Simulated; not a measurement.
# Eu2Ga4Al4, PBE +U: a self-consistent calculation at fixed positions

Program: an electronic-structure code (development build), plane waves with its own PAW datasets. The cell is a known structure type with other elements put in, at an estimated volume. It was generated, and needn't be a real material.

## Input

Lengths are in Å, energies in eV and positions fractional. Keys for the starting density, mixing and convergence are left out.

```yaml
crystal:
  lattice:
    - [0.0, 7.42928215, 0.0]
    - [-2.14465066, 3.71464108, 7.44702978]
    - [2.14465066, 3.71464108, 7.44702978]
  atoms:
    - { symbol: Eu, position: [0.0, 0.0, 0.0], spin: 7.0 }
    - { symbol: Eu, position: [0.5, 0.5, 0.5], spin: -7.0 }
    - { symbol: Ga, position: [0.202485, 0.130855, 0.130845] }
    - { symbol: Ga, position: [0.702485, 0.630855, 0.630845] }
    - { symbol: Ga, position: [0.297515, 0.369145, 0.369155] }
    - { symbol: Ga, position: [0.797515, 0.869145, 0.869155] }
    - { symbol: Al, position: [0.018435, 0.314905, 0.314895] }
    - { symbol: Al, position: [0.518435, 0.814905, 0.814895] }
    - { symbol: Al, position: [0.481565, 0.185095, 0.185105] }
    - { symbol: Al, position: [0.981565, 0.685095, 0.685105] }
kpoints:
  mp_grid: { grid: [3, 5, 5], shift: [0.5, 0.5, 0.5] }
magnetization:
  spin_polarized: true
scf:
  occupations: { method: fermi_dirac }
hamiltonian:
  pseudopotentials: { kind: paw }
  xc: pbe
  hubbard:
    projectors: atomic
    sites: [{ species: Eu, l: f, u: 5.49, j: 0.95 }]
basis:
  ecutwfc: 420
```

## Result

- Free energy: -34816.7910 eV per cell, -3481.6791 eV per atom (its zero depends on the PAW datasets)
- Energy extrapolated to zero smearing: -34816.7007 eV per cell
- Valence electrons: 98
- k-points at the start of the run: 24
- Spin: collinear
- Total spin moment of the cell: about 0.0 μB

Electrons near each atom are the smooth valence density's integral over a sphere (radii in Å: Eu 1.40, Ga 1.40, Al 1.40). The spheres may overlap, only waves up to 11 Å⁻¹ are summed, and the values aren't ionic charges. The spin moments are the program's own, from other spheres that don't overlap.

| Atom | Electrons | Spin moment, μB |
|---|---|---|
| Eu 1 | 14.85 | 6.88 |
| Eu 2 | 14.85 | -6.88 |
| Ga 3 | 12.10 | 0.00 |
| Ga 4 | 12.10 | 0.00 |
| Ga 5 | 12.10 | 0.00 |
| Ga 6 | 12.10 | 0.00 |
| Al 7 | 2.00 | 0.00 |
| Al 8 | 2.00 | 0.00 |
| Al 9 | 2.00 | 0.00 |
| Al 10 | 2.00 | 0.00 |

Long-wave Fourier components of the smooth valence density, as its integral over the cell times exp(-iG·r), in electrons:

| h k l | d, Å | Re | Im |
|---|---|---|---|
| 0 1 1 | 7.447 | 20.4 | 0.00 |
| 0 2 2 | 3.724 | -17.4 | 0.00 |
| 1 0 1 | 3.715 | 0.73 | 0.00 |
| 1 1 0 | 3.715 | 0.73 | 0.00 |
| 2 1 1 | 3.715 | 0.74 | 0.00 |
| 1 1 2 | 3.324 | -7.84 | 0.00 |
| 1 2 1 | 3.324 | -7.84 | 0.00 |
| 1 0 -1 | 3.324 | 54.9 | 0.00 |
| 1 -1 0 | 3.324 | 54.9 | 0.00 |
| 2 2 2 | 3.324 | 54.9 | 0.00 |
| 2 0 0 | 3.324 | -7.86 | 0.00 |
| 1 2 3 | 2.630 | 37.5 | 0.00 |
| 1 3 2 | 2.630 | 37.5 | 0.00 |
| 1 -1 -2 | 2.630 | 30.4 | 0.00 |

This state isn't known to be the ground state.
